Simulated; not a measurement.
# I6Cs2Rh, LDA with spin-orbit coupling: a self-consistent calculation at fixed positions

Program: an electronic-structure code (development build), plane waves with its own PAW datasets. The cell is a known structure type with other elements put in, then strained and with its atoms displaced. It was generated, and needn't be a real material.

## Input

Lengths are in Å, energies in eV and positions fractional. Keys for the starting density, mixing and convergence are left out.

```yaml
crystal:
  lattice:
    - [-0.155088, 5.598852, 5.800378]
    - [5.491119, 0.083602, 5.561689]
    - [5.578539, 5.447583, -0.003819]
  atoms:
    - { symbol: I, position: [0.236701, 0.230492, 0.765109] }
    - { symbol: I, position: [0.757233, 0.761213, 0.238367] }
    - { symbol: I, position: [0.760432, 0.247777, 0.216147] }
    - { symbol: I, position: [0.240424, 0.762835, 0.747794] }
    - { symbol: I, position: [0.239898, 0.763092, 0.240371] }
    - { symbol: I, position: [0.765347, 0.243999, 0.755536] }
    - { symbol: Cs, position: [0.253974, 0.24674, 0.247629] }
    - { symbol: Cs, position: [0.756357, 0.7528, 0.752678] }
    - { symbol: Rh, position: [0.996399, 0.999843, 0.012313] }
kpoints:
  mp_grid: { grid: [3, 3, 3], shift: [0.0, 0.5, 0.0] }
magnetization:
  noncollinear: true
  spin_orbit: true
scf:
  occupations: { method: fermi_dirac }
hamiltonian:
  pseudopotentials: { kind: paw_fr }
  xc: lda
basis:
  ecutwfc: 420
```

## Result

- Free energy: -61458.4795 eV per cell, -6828.7199 eV per atom (its zero depends on the PAW datasets)
- Energy extrapolated to zero smearing: -61458.3690 eV per cell
- Valence electrons: 137
- k-points at the start of the run: 14
- Spin: spinor wavefunctions, with every site's spin moment under 0.01 μB

Electrons near each atom are the smooth valence density's integral over a sphere (radii in Å: I 1.40, Cs 1.40, Rh 1.40). The spheres may overlap, only waves up to 11 Å⁻¹ are summed, and the values aren't ionic charges.

| Atom | Electrons |
|---|---|
| I 1 | 15.07 |
| I 2 | 15.07 |
| I 3 | 15.11 |
| I 4 | 15.05 |
| I 5 | 15.09 |
| I 6 | 15.07 |
| Cs 7 | 6.67 |
| Cs 8 | 6.67 |
| Rh 9 | 16.29 |

Long-wave Fourier components of the smooth valence density, as its integral over the cell times exp(-iG·r), in electrons:

| h k l | d, Å | Re | Im |
|---|---|---|---|
| 1 0 0 | 6.663 | 21.7 | 0.32 |
| 1 1 1 | 6.426 | 21.4 | -0.53 |
| 0 0 1 | 6.425 | 22.2 | -0.81 |
| 0 1 0 | 6.299 | 21.4 | 0.02 |
| 1 1 0 | 5.675 | 31.1 | -2.70 |
| 0 1 1 | 5.608 | 31.1 | -3.24 |
| 1 0 1 | 5.478 | 30.6 | 3.09 |
| 1 0 -1 | 4.077 | -2.03 | 2.40 |
| 2 1 1 | 4.026 | -2.28 | 0.56 |
| 1 -1 0 | 3.940 | -2.44 | -1.09 |
| 1 2 1 | 3.907 | -2.31 | -4.65 |
| 1 1 2 | 3.897 | -2.00 | -5.66 |
| 0 1 -1 | 3.862 | -2.67 | -2.54 |
| 2 1 0 | 3.493 | 10.6 | 0.04 |

This state isn't known to be the ground state.
